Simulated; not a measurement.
# MnSn3IrAl2, a composed functional: a self-consistent calculation at fixed positions

Program: an electronic-structure code (development build), plane waves with its own PAW datasets. The cell is a stack of two films. It was generated, and needn't be a real material.

## Input

Lengths are in Å, energies in eV and positions fractional. Keys for the starting density, mixing and convergence are left out.

```yaml
crystal:
  lattice:
    - [4.682988, 0.085012, -0.033122]
    - [-2.415117, -4.047565, 0.047802]
    - [-0.06178, -0.067287, 8.629563]
  atoms:
    - { symbol: Mn, position: [0.939763, 0.22591, 0.086812] }
    - { symbol: Sn, position: [0.654081, 0.621004, 0.19319] }
    - { symbol: Ir, position: [0.252568, 0.902453, 0.279137] }
    - { symbol: Al, position: [0.945165, 0.531728, 0.861645] }
    - { symbol: Al, position: [0.668929, 0.928468, 0.63154] }
    - { symbol: Sn, position: [0.335007, 0.266831, 0.770852] }
    - { symbol: Sn, position: [0.944664, 0.56454, 0.526954] }
kpoints:
  mp_grid: { grid: [5, 5, 2], shift: [0.0, 0.5, 0.0] }
magnetization:
  spin_polarized: false
scf:
  occupations: { method: cold, width: 0.285 }
  lower_state_search: "off"
hamiltonian:
  pseudopotentials: { kind: paw }
  xc:
    exchange: { pbe: { weight: 1.0, kappa: 0.471, mu: 0.2757 } }
    correlation: pbesol
basis:
  ecutwfc: 420
```

## Result

- Free energy: -35194.3947 eV per cell, -5027.7707 eV per atom (its zero depends on the PAW datasets)
- Energy extrapolated to zero smearing: -35194.3931 eV per cell
- Valence electrons: 80
- k-points at the start of the run: 26
- Spin: not polarised

Electrons near each atom are the smooth valence density's integral over a sphere (radii in Å: Mn 1.40, Sn 1.40, Ir 1.40, Al 1.40). The spheres may overlap, only waves up to 11 Å⁻¹ are summed, and the values aren't ionic charges.

| Atom | Electrons |
|---|---|
| Mn 1 | 14.21 |
| Sn 2 | 12.38 |
| Ir 3 | 15.84 |
| Al 4 | 2.14 |
| Al 5 | 1.99 |
| Sn 6 | 12.36 |
| Sn 7 | 12.37 |

Long-wave Fourier components of the smooth valence density, as its integral over the cell times exp(-iG·r), in electrons:

| h k l | d, Å | Re | Im |
|---|---|---|---|
| 0 0 1 | 8.628 | 2.71 | -16.5 |
| 0 0 2 | 4.314 | -14.9 | -13.9 |
| 1 -1 0 | 4.106 | 0.44 | -11.1 |
| 0 1 0 | 4.003 | -5.61 | -3.13 |
| 1 0 0 | 3.978 | 10.2 | -3.62 |
| 1 -1 -1 | 3.737 | 10.5 | 9.50 |
| 1 -1 1 | 3.679 | 9.02 | 21.9 |
| 0 1 1 | 3.652 | 19.7 | -20.3 |
| 1 0 -1 | 3.618 | -5.74 | 7.30 |
| 0 1 -1 | 3.610 | -10.5 | -7.25 |
| 1 0 1 | 3.607 | 3.39 | 0.58 |
| 1 -1 -2 | 3.004 | -24.9 | 13.3 |
| 0 1 2 | 2.957 | -12.6 | 3.15 |
| 1 -1 2 | 2.945 | -3.93 | 9.66 |

This state isn't known to be the ground state.
